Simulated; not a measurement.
# YbSbO6Al2, LDA +U: a self-consistent calculation at fixed positions

Program: an electronic-structure code (development build), plane waves with its own PAW datasets. The cell is a known structure type with other elements put in, then strained and with its atoms displaced. It was generated, and needn't be a real material.

## Input

Lengths are in Å, energies in eV and positions fractional. Keys for the starting density, mixing and convergence are left out.

```yaml
crystal:
  lattice:
    - [0.309312, 3.692232, 3.858455]
    - [4.043365, 0.013118, 4.154649]
    - [3.950871, 3.895932, 0.105612]
  atoms:
    - { symbol: Yb, position: [0.500788, 0.499456, 0.487426] }
    - { symbol: Sb, position: [0.017436, 0.000614, 0.98951] }
    - { symbol: O, position: [0.777657, 0.245265, 0.226626] }
    - { symbol: O, position: [0.233049, 0.766949, 0.231597] }
    - { symbol: O, position: [0.227594, 0.782427, 0.761582] }
    - { symbol: O, position: [0.766523, 0.233469, 0.769834] }
    - { symbol: O, position: [0.246743, 0.224396, 0.779898] }
    - { symbol: O, position: [0.745148, 0.753093, 0.257188] }
    - { symbol: Al, position: [0.259676, 0.257803, 0.236824] }
    - { symbol: Al, position: [0.751599, 0.750762, 0.741352] }
kpoints:
  mp_grid: { grid: [4, 4, 4], shift: [0.5, 0.5, 0.5] }
magnetization:
  spin_polarized: true
scf:
  occupations: { method: fermi_dirac }
hamiltonian:
  pseudopotentials: { kind: paw }
  xc: lda
  hubbard:
    projectors: all-electron-ortho-atomic
    sites:
      - { species: Yb, l: f, u_eff: 2.44 }
      - { species: O, l: p, u_eff: 1.19 }
    double_counting: amf
basis:
  ecutwfc: 420
```

## Result

- Free energy: -24249.7101 eV per cell, -2424.9710 eV per atom (its zero depends on the PAW datasets)
- Energy extrapolated to zero smearing: -24249.6686 eV per cell
- Valence electrons: 81
- k-points at the start of the run: 32
- Spin: collinear
- Total spin moment of the cell: about 1.0 μB

Electrons near each atom are the smooth valence density's integral over a sphere (radii in Å: Yb 1.40, Sb 1.40, O 0.95, Al 1.40). The spheres may overlap, only waves up to 11 Å⁻¹ are summed, and the values aren't ionic charges. The spin moments are the program's own, from other spheres that don't overlap.

| Atom | Electrons | Spin moment, μB |
|---|---|---|
| Yb 1 | 23.05 | 0.94 |
| Sb 2 | 16.06 | 0.00 |
| O 3 | 5.83 | 0.01 |
| O 4 | 5.93 | 0.01 |
| O 5 | 5.89 | 0.01 |
| O 6 | 5.85 | 0.01 |
| O 7 | 5.83 | 0.01 |
| O 8 | 5.71 | 0.01 |
| Al 9 | 1.49 | 0.00 |
| Al 10 | 1.51 | 0.00 |

Long-wave Fourier components of the smooth valence density, as its integral over the cell times exp(-iG·r), in electrons:

| h k l | d, Å | Re | Im |
|---|---|---|---|
| 1 1 1 | 4.613 | -6.16 | -2.11 |
| 0 1 0 | 4.585 | -5.19 | -0.14 |
| 0 0 1 | 4.456 | -5.17 | -0.83 |
| 1 0 0 | 4.146 | -5.79 | -1.09 |
| 1 1 0 | 3.934 | 37.6 | -3.14 |
| 0 1 1 | 3.822 | 37.4 | 2.07 |
| 1 0 1 | 3.779 | 37.2 | 0.18 |
| 1 2 1 | 2.897 | 16.5 | 1.68 |
| 0 1 -1 | 2.801 | 16.2 | -4.49 |
| 1 1 2 | 2.773 | 15.7 | 1.78 |
| 2 1 1 | 2.655 | 15.1 | -0.86 |
| 1 -1 0 | 2.609 | 15.2 | -1.91 |
| 1 0 -1 | 2.608 | 15.1 | -3.32 |
| 1 2 0 | 2.453 | -6.76 | -1.19 |

This state isn't known to be the ground state.
